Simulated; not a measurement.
# Rb2SnI6, r2SCAN: a self-consistent calculation at fixed positions

Program: an electronic-structure code (development build), plane waves with its own PAW datasets. The cell is a known structure type with other elements put in, at an estimated volume. It was generated, and needn't be a real material.

## Input

Lengths are in Å, energies in eV and positions fractional. Keys for the starting density, mixing and convergence are left out.

```yaml
crystal:
  lattice:
    - [0.0, 5.646082, 5.646082]
    - [5.646082, 0.0, 5.646082]
    - [5.646082, 5.646082, 0.0]
  atoms:
    - { symbol: Rb, position: [0.25, 0.25, 0.25] }
    - { symbol: Rb, position: [0.75, 0.75, 0.75] }
    - { symbol: Sn, position: [0.0, 0.0, 0.0] }
    - { symbol: I, position: [0.76, 0.24, 0.24] }
    - { symbol: I, position: [0.24, 0.76, 0.24] }
    - { symbol: I, position: [0.24, 0.76, 0.76] }
    - { symbol: I, position: [0.76, 0.24, 0.76] }
    - { symbol: I, position: [0.24, 0.24, 0.76] }
    - { symbol: I, position: [0.76, 0.76, 0.24] }
kpoints:
  mp_grid: { grid: [3, 3, 3], shift: [0.0, 0.0, 0.0] }
magnetization:
  spin_polarized: false
scf:
  occupations: { method: fermi_dirac }
  lower_state_search: "off"
hamiltonian:
  pseudopotentials: { kind: paw }
  xc: r2scan
basis:
  ecutwfc: 500
```

## Result

- Free energy: -57771.0906 eV per cell, -6419.0101 eV per atom (its zero depends on the PAW datasets)
- Energy extrapolated to zero smearing: -57771.0890 eV per cell
- Valence electrons: 134
- k-points at the start of the run: 4
- Spin: not polarised

Electrons near each atom are the smooth valence density's integral over a sphere (radii in Å: Rb 1.40, Sn 1.40, I 1.40). The spheres may overlap, only waves up to 11 Å⁻¹ are summed, and the values aren't ionic charges.

| Atom | Electrons |
|---|---|
| Rb 1 | 7.45 |
| Rb 2 | 7.45 |
| Sn 3 | 12.35 |
| I 4 | 15.18 |
| I 5 | 15.18 |
| I 6 | 15.18 |
| I 7 | 15.18 |
| I 8 | 15.18 |
| I 9 | 15.18 |

Long-wave Fourier components of the smooth valence density, as its integral over the cell times exp(-iG·r), in electrons:

| h k l | d, Å | Re | Im |
|---|---|---|---|
| 0 0 1 | 6.519 | 17.7 | 0.00 |
| 0 1 0 | 6.519 | 17.7 | 0.00 |
| 1 0 0 | 6.519 | 17.7 | 0.00 |
| 1 1 1 | 6.519 | 17.7 | 0.00 |
| 0 1 1 | 5.646 | 26.9 | 0.00 |
| 1 0 1 | 5.646 | 26.9 | 0.00 |
| 1 1 0 | 5.646 | 26.9 | 0.00 |
| 1 2 1 | 3.992 | -3.72 | 0.00 |
| 2 1 1 | 3.992 | -3.72 | 0.00 |
| 0 1 -1 | 3.992 | -3.72 | 0.00 |
| 1 0 -1 | 3.992 | -3.72 | 0.00 |
| 1 1 2 | 3.992 | -3.72 | 0.00 |
| 1 -1 0 | 3.992 | -3.72 | 0.00 |
| 0 1 2 | 3.405 | 7.53 | 0.00 |

This state isn't known to be the ground state.
